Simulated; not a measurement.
# Se4Rh4, PBE: a self-consistent calculation at fixed positions

Program: an electronic-structure code (development build), plane waves with its own PAW datasets. The cell is strained, with displaced atoms. It was generated, and needn't be a real material.

## Input

Lengths are in Å, energies in eV and positions fractional. Keys for the starting density, mixing and convergence are left out.

```yaml
crystal:
  lattice:
    - [5.551029, 3.16655, -0.003356]
    - [-1.841668, 3.151525, -0.005199]
    - [1.856076, 3.150749, 5.57661]
  atoms:
    - { symbol: Se, position: [0.042774, 0.374769, 0.247058] }
    - { symbol: Se, position: [0.550925, 0.87912, 0.247698] }
    - { symbol: Se, position: [0.468247, 0.133915, 0.746152] }
    - { symbol: Se, position: [0.953906, 0.633011, 0.745879] }
    - { symbol: Rh, position: [0.999866, 0.996215, 0.999183] }
    - { symbol: Rh, position: [0.497204, 0.523511, 0.995631] }
    - { symbol: Rh, position: [0.240737, 0.259995, 0.505123] }
    - { symbol: Rh, position: [0.754158, 0.7494, 0.492128] }
kpoints:
  mp_grid: { grid: [3, 5, 3], shift: [0.5, 0.5, 0.5] }
magnetization:
  spin_polarized: false
scf:
  occupations: { method: fermi_dirac }
  lower_state_search: "off"
hamiltonian:
  pseudopotentials: { kind: paw }
  xc: pbe
basis:
  ecutwfc: 420
```

## Result

- Free energy: -47489.4159 eV per cell, -5936.1770 eV per atom (its zero depends on the PAW datasets)
- Energy extrapolated to zero smearing: -47489.3313 eV per cell
- Valence electrons: 132
- k-points at the start of the run: 23
- Spin: not polarised

Electrons near each atom are the smooth valence density's integral over a sphere (radii in Å: Se 1.40, Rh 1.40). The spheres may overlap, only waves up to 11 Å⁻¹ are summed, and the values aren't ionic charges.

| Atom | Electrons |
|---|---|
| Se 1 | 15.30 |
| Se 2 | 15.25 |
| Se 3 | 15.27 |
| Se 4 | 15.29 |
| Rh 5 | 16.48 |
| Rh 6 | 16.48 |
| Rh 7 | 16.44 |
| Rh 8 | 16.54 |

Long-wave Fourier components of the smooth valence density, as its integral over the cell times exp(-iG·r), in electrons:

| h k l | d, Å | Re | Im |
|---|---|---|---|
| 0 0 1 | 5.581 | -0.22 | 0.22 |
| 1 0 0 | 5.548 | 1.14 | 1.68 |
| 1 0 1 | 5.543 | -0.51 | -1.12 |
| 0 1 0 | 3.472 | -0.49 | 1.80 |
| 0 1 1 | 3.466 | 1.66 | 1.41 |
| 1 0 -1 | 3.217 | -1.43 | 0.44 |
| 1 0 2 | 3.214 | -0.72 | -2.38 |
| 2 0 1 | 3.195 | 21.8 | 2.33 |
| 1 -1 0 | 3.184 | 23.3 | 2.47 |
| 1 1 1 | 3.155 | 21.9 | -0.07 |
| 0 0 2 | 2.790 | -0.86 | -0.71 |
| 2 0 0 | 2.774 | 35.2 | -2.05 |
| 2 0 2 | 2.772 | -35.0 | 0.35 |
| 1 -1 1 | 2.768 | 36.0 | 1.70 |

This state isn't known to be the ground state.
